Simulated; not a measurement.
# TeTa, r2SCANh: a self-consistent calculation at fixed positions

Program: an electronic-structure code (development build), plane waves with its own PAW datasets. The cell is a known structure type with other elements put in, at an estimated volume. It was generated, and needn't be a real material.

## Input

Lengths are in Å, energies in eV and positions fractional. Keys for the starting density, mixing and convergence are left out.

```yaml
crystal:
  lattice:
    - [0.0, 3.132858, 3.132858]
    - [3.132858, 0.0, 3.132858]
    - [3.132858, 3.132858, 0.0]
  atoms:
    - { symbol: Te, position: [0.0, 0.0, 0.0] }
    - { symbol: Ta, position: [0.25, 0.25, 0.25] }
kpoints:
  mp_grid: { grid: [3, 3, 3], shift: [0, 0, 0] }
magnetization:
  spin_polarized: false
scf:
  occupations: { method: fermi_dirac }
hamiltonian:
  pseudopotentials: { kind: paw }
  xc: r2scanh
basis:
  ecutwfc: 500
```

## Result

The hybrid ran on the mesh above. Its free energy and density were then corrected to a 5×5×5 mesh, by adding the change that an r2SCAN run showed between the two meshes.

- Free energy: -16935.2331 eV per cell, -8467.6166 eV per atom (its zero depends on the PAW datasets)
- Valence electrons: 29
- k-points at the start of the run: 4
- Spin: not polarised

Electrons near each atom are the smooth valence density's integral over a sphere (radii in Å: Te 1.40, Ta 1.40). The spheres may overlap, only waves up to 11 Å⁻¹ are summed, and the values aren't ionic charges.

| Atom | Electrons |
|---|---|
| Te 1 | 14.38 |
| Ta 2 | 11.09 |

Long-wave Fourier components of the smooth valence density, as its integral over the cell times exp(-iG·r), in electrons:

| h k l | d, Å | Re | Im |
|---|---|---|---|
| 0 0 1 | 3.618 | 10.8 | -7.86 |
| 0 1 0 | 3.618 | 10.8 | -7.86 |
| 1 0 0 | 3.618 | 10.8 | -7.86 |
| 1 1 1 | 3.618 | 10.8 | 7.86 |
| 0 1 1 | 3.133 | 2.89 | 0.00 |
| 1 0 1 | 3.133 | 2.89 | 0.00 |
| 1 1 0 | 3.133 | 2.89 | 0.00 |
| 0 1 -1 | 2.215 | 11.1 | 0.00 |
| 1 0 -1 | 2.215 | 11.1 | 0.00 |
| 1 1 2 | 2.215 | 11.1 | 0.00 |
| 1 -1 0 | 2.215 | 11.1 | 0.00 |
| 1 2 1 | 2.215 | 11.1 | 0.00 |
| 2 1 1 | 2.215 | 11.1 | 0.00 |
| 0 1 2 | 1.889 | 5.43 | 3.06 |

This state isn't known to be the ground state.
